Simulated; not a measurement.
# Ge8Ce4, PBE: a self-consistent calculation at fixed positions

Program: an electronic-structure code (development build), plane waves with its own PAW datasets. The cell matches entry 1529991 of the Crystallography Open Database, at 0.997 times its volume per atom.

## Input

Lengths are in Å, energies in eV and positions fractional. Keys for the starting density, mixing and convergence are left out.

```yaml
crystal:
  lattice:
    - [0.0, 4.20508478, 0.0]
    - [2.10254239, -2.10254239, 7.08272118]
    - [-4.20508478, 0.0, 14.16544236]
  atoms:
    - { symbol: Ge, position: [0.2075, 0.415, 0.2075] }
    - { symbol: Ge, position: [0.7075, 0.415, 0.7075] }
    - { symbol: Ge, position: [0.3325, 0.665, 0.8325] }
    - { symbol: Ge, position: [0.8325, 0.665, 0.3325] }
    - { symbol: Ge, position: [0.4175, 0.835, 0.9175] }
    - { symbol: Ge, position: [0.9175, 0.835, 0.4175] }
    - { symbol: Ge, position: [0.2925, 0.585, 0.2925] }
    - { symbol: Ge, position: [0.7925, 0.585, 0.7925] }
    - { symbol: Ce, position: [0.0, 0.0, 0.0] }
    - { symbol: Ce, position: [0.5, 0.0, 0.5] }
    - { symbol: Ce, position: [0.125, 0.25, 0.625] }
    - { symbol: Ce, position: [0.625, 0.25, 0.125] }
kpoints:
  mp_grid: { grid: [5, 5, 3], shift: [0.0, 0.5, 0.0] }
magnetization:
  spin_polarized: true
scf:
  occupations: { method: fermi_dirac }
hamiltonian:
  pseudopotentials: { kind: paw }
  xc: pbe
basis:
  ecutwfc: 420
```

## Result

- Free energy: -60668.6727 eV per cell, -5055.7227 eV per atom (its zero depends on the PAW datasets)
- Energy extrapolated to zero smearing: -60668.3060 eV per cell
- Valence electrons: 160
- k-points at the start of the run: 24
- Spin: collinear
- Total spin moment of the cell: about 2.2 μB

Electrons near each atom are the smooth valence density's integral over a sphere (radii in Å: Ge 1.40, Ce 1.40). The spheres may overlap, only waves up to 11 Å⁻¹ are summed, and the values aren't ionic charges. The spin moments are the program's own, from other spheres that don't overlap.

| Atom | Electrons | Spin moment, μB |
|---|---|---|
| Ge 1 | 13.30 | 0.00 |
| Ge 2 | 13.30 | 0.00 |
| Ge 3 | 13.29 | 0.00 |
| Ge 4 | 13.29 | 0.00 |
| Ge 5 | 13.30 | 0.00 |
| Ge 6 | 13.30 | 0.00 |
| Ge 7 | 13.29 | 0.00 |
| Ge 8 | 13.29 | 0.00 |
| Ce 9 | 9.42 | 0.48 |
| Ce 10 | 9.42 | 0.48 |
| Ce 11 | 9.42 | 0.48 |
| Ce 12 | 9.42 | 0.48 |

Long-wave Fourier components of the smooth valence density, as its integral over the cell times exp(-iG·r), in electrons:

| h k l | d, Å | Re | Im |
|---|---|---|---|
| 0 0 2 | 4.031 | -24.8 | 24.8 |
| 0 1 0 | 4.031 | -24.8 | 24.8 |
| 1 0 1 | 4.031 | -24.8 | -24.8 |
| 1 -1 -1 | 4.031 | -24.8 | 24.8 |
| 0 2 4 | 3.541 | -22.0 | 0.00 |
| 0 1 4 | 3.140 | 11.0 | 11.0 |
| 0 2 2 | 3.140 | 11.0 | 11.0 |
| 1 1 3 | 3.140 | 11.0 | -11.0 |
| 1 -2 -3 | 3.140 | 11.0 | 11.0 |
| 1 0 3 | 2.742 | 50.5 | 0.00 |
| 1 -1 -3 | 2.742 | 50.5 | 0.00 |
| 1 1 1 | 2.742 | 50.5 | 0.00 |
| 1 -2 -1 | 2.742 | 50.5 | 0.00 |
| 0 2 6 | 2.350 | 34.8 | -34.8 |

This state isn't known to be the ground state. An open f shell has many self-consistent states, and a run often ends in a higher one.
